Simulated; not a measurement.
# Rb3Cl6Sc, Hartree-Fock: a self-consistent calculation at fixed positions

Program: an electronic-structure code (development build), plane waves with its own PAW datasets. The cell matches entry 7700433 of the Crystallography Open Database, at 0.977 times its volume per atom.

## Input

Lengths are in Å, energies in eV and positions fractional. Keys for the starting density, mixing and convergence are left out.

```yaml
crystal:
  lattice:
    - [0.0, 5.30201, 5.30201]
    - [5.30201, 0.0, 5.30201]
    - [5.30201, 5.30201, 0.0]
  atoms:
    - { symbol: Rb, position: [0.25, 0.25, 0.25] }
    - { symbol: Rb, position: [0.75, 0.75, 0.75] }
    - { symbol: Rb, position: [0.5, 0.5, 0.5] }
    - { symbol: Cl, position: [0.2299, 0.7701, 0.7701] }
    - { symbol: Cl, position: [0.7701, 0.2299, 0.7701] }
    - { symbol: Cl, position: [0.7701, 0.2299, 0.2299] }
    - { symbol: Cl, position: [0.2299, 0.7701, 0.2299] }
    - { symbol: Cl, position: [0.7701, 0.7701, 0.2299] }
    - { symbol: Cl, position: [0.2299, 0.2299, 0.7701] }
    - { symbol: Sc, position: [0.0, 0.0, 0.0] }
kpoints:
  mp_grid: { grid: [2, 2, 2], shift: [0, 0, 0] }
magnetization:
  spin_polarized: false
scf:
  occupations: { method: fermi_dirac }
hamiltonian:
  pseudopotentials: { kind: paw }
  xc: hf
basis:
  ecutwfc: 420
```

## Result

The hybrid ran on the mesh above. Its free energy and density were then corrected to a 3×3×3 mesh, by adding the change that a PBE run showed between the two meshes.

- Free energy: -18208.7735 eV per cell, -1820.8773 eV per atom (its zero depends on the PAW datasets)
- Valence electrons: 80
- k-points at the start of the run: 3
- Spin: not polarised

Electrons near each atom are the smooth valence density's integral over a sphere (radii in Å: Rb 1.40, Cl 1.28, Sc 1.40). The spheres may overlap, only waves up to 11 Å⁻¹ are summed, and the values aren't ionic charges.

| Atom | Electrons |
|---|---|
| Rb 1 | 7.42 |
| Rb 2 | 7.42 |
| Rb 3 | 7.59 |
| Cl 4 | 6.35 |
| Cl 5 | 6.35 |
| Cl 6 | 6.35 |
| Cl 7 | 6.35 |
| Cl 8 | 6.35 |
| Cl 9 | 6.35 |
| Sc 10 | 9.44 |

Long-wave Fourier components of the smooth valence density, as its integral over the cell times exp(-iG·r), in electrons:

| h k l | d, Å | Re | Im |
|---|---|---|---|
| 0 0 1 | 6.122 | 6.43 | 0.00 |
| 0 1 0 | 6.122 | 6.43 | 0.00 |
| 1 0 0 | 6.122 | 6.43 | 0.00 |
| 1 1 1 | 6.122 | 6.43 | 0.00 |
| 0 1 1 | 5.302 | 13.9 | 0.00 |
| 1 0 1 | 5.302 | 13.9 | 0.00 |
| 1 1 0 | 5.302 | 13.9 | 0.00 |
| 0 1 -1 | 3.749 | 14.2 | 0.00 |
| 1 0 -1 | 3.749 | 14.2 | 0.00 |
| 1 1 2 | 3.749 | 14.2 | 0.00 |
| 1 -1 0 | 3.749 | 14.2 | 0.00 |
| 1 2 1 | 3.749 | 14.2 | 0.00 |
| 2 1 1 | 3.749 | 14.2 | 0.00 |
| 0 1 2 | 3.197 | 0.90 | 0.00 |

This state isn't known to be the ground state.
